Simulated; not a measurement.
# Y3Ga3Mg3, PBE: a self-consistent calculation at fixed positions

Program: an electronic-structure code (development build), plane waves with its own PAW datasets. The cell is disordered. It was generated, and needn't be a real material.

## Input

Lengths are in Å, energies in eV and positions fractional. Keys for the starting density, mixing and convergence are left out.

```yaml
crystal:
  lattice:
    - [6.055958, -0.574264, 0.063444]
    - [-0.035834, 7.109071, 0.138275]
    - [-0.22079, 0.55444, 5.403114]
  atoms:
    - { symbol: "Y", position: [0.125433, 0.589126, 0.972344] }
    - { symbol: "Y", position: [0.374108, 0.042938, 0.001072] }
    - { symbol: "Y", position: [0.378001, 0.384402, 0.498861] }
    - { symbol: Ga, position: [0.407174, 0.802181, 0.564806] }
    - { symbol: Ga, position: [0.865985, 0.040874, 0.944127] }
    - { symbol: Ga, position: [0.025736, 0.857164, 0.352452] }
    - { symbol: Mg, position: [0.733612, 0.10797, 0.418033] }
    - { symbol: Mg, position: [0.888317, 0.486824, 0.47942] }
    - { symbol: Mg, position: [0.637714, 0.687903, 0.986061] }
kpoints:
  mp_grid: { grid: [3, 3, 4], shift: [0.0, 0.5, 0.5] }
magnetization:
  spin_polarized: false
scf:
  occupations: { method: fermi_dirac }
  lower_state_search: "off"
hamiltonian:
  pseudopotentials: { kind: paw }
  xc: pbe
basis:
  ecutwfc: 420
```

## Result

- Free energy: -28665.6441 eV per cell, -3185.0716 eV per atom (its zero depends on the PAW datasets)
- Energy extrapolated to zero smearing: -28665.5192 eV per cell
- Valence electrons: 102
- k-points at the start of the run: 18
- Spin: not polarised

Electrons near each atom are the smooth valence density's integral over a sphere (radii in Å: Y 1.40, Ga 1.40, Mg 1.40). The spheres may overlap, only waves up to 11 Å⁻¹ are summed, and the values aren't ionic charges.

| Atom | Electrons |
|---|---|
| Y 1 | 8.89 |
| Y 2 | 8.87 |
| Y 3 | 8.86 |
| Ga 4 | 12.00 |
| Ga 5 | 11.94 |
| Ga 6 | 12.04 |
| Mg 7 | 8.97 |
| Mg 8 | 9.02 |
| Mg 9 | 8.97 |

Long-wave Fourier components of the smooth valence density, as its integral over the cell times exp(-iG·r), in electrons:

| h k l | d, Å | Re | Im |
|---|---|---|---|
| 0 1 0 | 7.026 | 11.6 | 16.0 |
| 1 0 0 | 6.051 | 3.35 | 3.26 |
| 0 0 1 | 5.394 | -5.88 | -4.02 |
| 1 -1 0 | 4.817 | -6.81 | 6.03 |
| 0 1 1 | 4.546 | 8.27 | -1.30 |
| 1 1 0 | 4.383 | 7.26 | 7.39 |
| 1 0 -1 | 4.083 | -0.35 | 11.9 |
| 0 1 -1 | 4.053 | 8.44 | 5.96 |
| 1 0 1 | 3.971 | 5.75 | -6.50 |
| 1 -1 -1 | 3.793 | 22.3 | 8.18 |
| 0 2 0 | 3.513 | 10.9 | -3.25 |
| 1 1 1 | 3.494 | 1.53 | -4.14 |
| 1 -1 1 | 3.421 | 0.93 | 3.28 |
| 1 1 -1 | 3.316 | -16.3 | 3.43 |

This state isn't known to be the ground state.
